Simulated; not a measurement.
# Pt2Ga2Cl, a composed functional: a self-consistent calculation at fixed positions

Program: an electronic-structure code (development build), plane waves with its own PAW datasets. The cell is a known structure type with other elements put in, at an estimated volume. It was generated, and needn't be a real material.

## Input

Lengths are in Å, energies in eV and positions fractional. Keys for the starting density, mixing and convergence are left out.

```yaml
crystal:
  lattice:
    - [0.0, 4.220113, 0.0]
    - [4.220113, 0.0, 0.0]
    - [2.110057, 2.110057, -5.049947]
  atoms:
    - { symbol: Pt, position: [0.75, 0.25, 0.5] }
    - { symbol: Pt, position: [0.25, 0.75, 0.5] }
    - { symbol: Ga, position: [0.37, 0.37, 0.26] }
    - { symbol: Ga, position: [0.63, 0.63, 0.74] }
    - { symbol: Cl, position: [0.0, 0.0, 0.0] }
kpoints:
  mp_grid: { grid: [5, 5, 4], shift: [0.5, 0.5, 0.0] }
magnetization:
  spin_polarized: false
scf:
  occupations: { method: fermi_dirac }
  lower_state_search: "off"
hamiltonian:
  pseudopotentials: { kind: paw }
  xc: { exchange: { pbe: 0.2, b88: 0.8 }, correlation: lyp }
basis:
  ecutwfc: 420
```

## Result

- Free energy: -33748.7412 eV per cell, -6749.7482 eV per atom (its zero depends on the PAW datasets)
- Energy extrapolated to zero smearing: -33748.7072 eV per cell
- Valence electrons: 69
- k-points at the start of the run: 33
- Spin: not polarised

Electrons near each atom are the smooth valence density's integral over a sphere (radii in Å: Pt 1.40, Ga 1.40, Cl 1.28). The spheres may overlap, only waves up to 11 Å⁻¹ are summed, and the values aren't ionic charges.

| Atom | Electrons |
|---|---|
| Pt 1 | 17.18 |
| Pt 2 | 17.18 |
| Ga 3 | 12.47 |
| Ga 4 | 12.47 |
| Cl 5 | 6.15 |

Long-wave Fourier components of the smooth valence density, as its integral over the cell times exp(-iG·r), in electrons:

| h k l | d, Å | Re | Im |
|---|---|---|---|
| 0 0 1 | 5.050 | -25.6 | 0.00 |
| 0 1 1 | 3.894 | -9.30 | 0.00 |
| 1 0 1 | 3.894 | -9.30 | 0.00 |
| 0 1 0 | 3.894 | -9.30 | 0.00 |
| 1 0 0 | 3.894 | -9.30 | 0.00 |
| 1 1 1 | 2.984 | -0.06 | 0.00 |
| 1 -1 0 | 2.984 | -0.06 | 0.00 |
| 0 1 2 | 2.632 | 15.9 | 0.00 |
| 1 0 2 | 2.632 | 15.9 | 0.00 |
| 0 1 -1 | 2.632 | 15.9 | 0.00 |
| 1 0 -1 | 2.632 | 15.9 | 0.00 |
| 1 1 2 | 2.569 | 20.2 | 0.00 |
| 1 1 0 | 2.569 | 20.2 | 0.00 |
| 1 -1 1 | 2.569 | 20.2 | 0.00 |

This state isn't known to be the ground state.
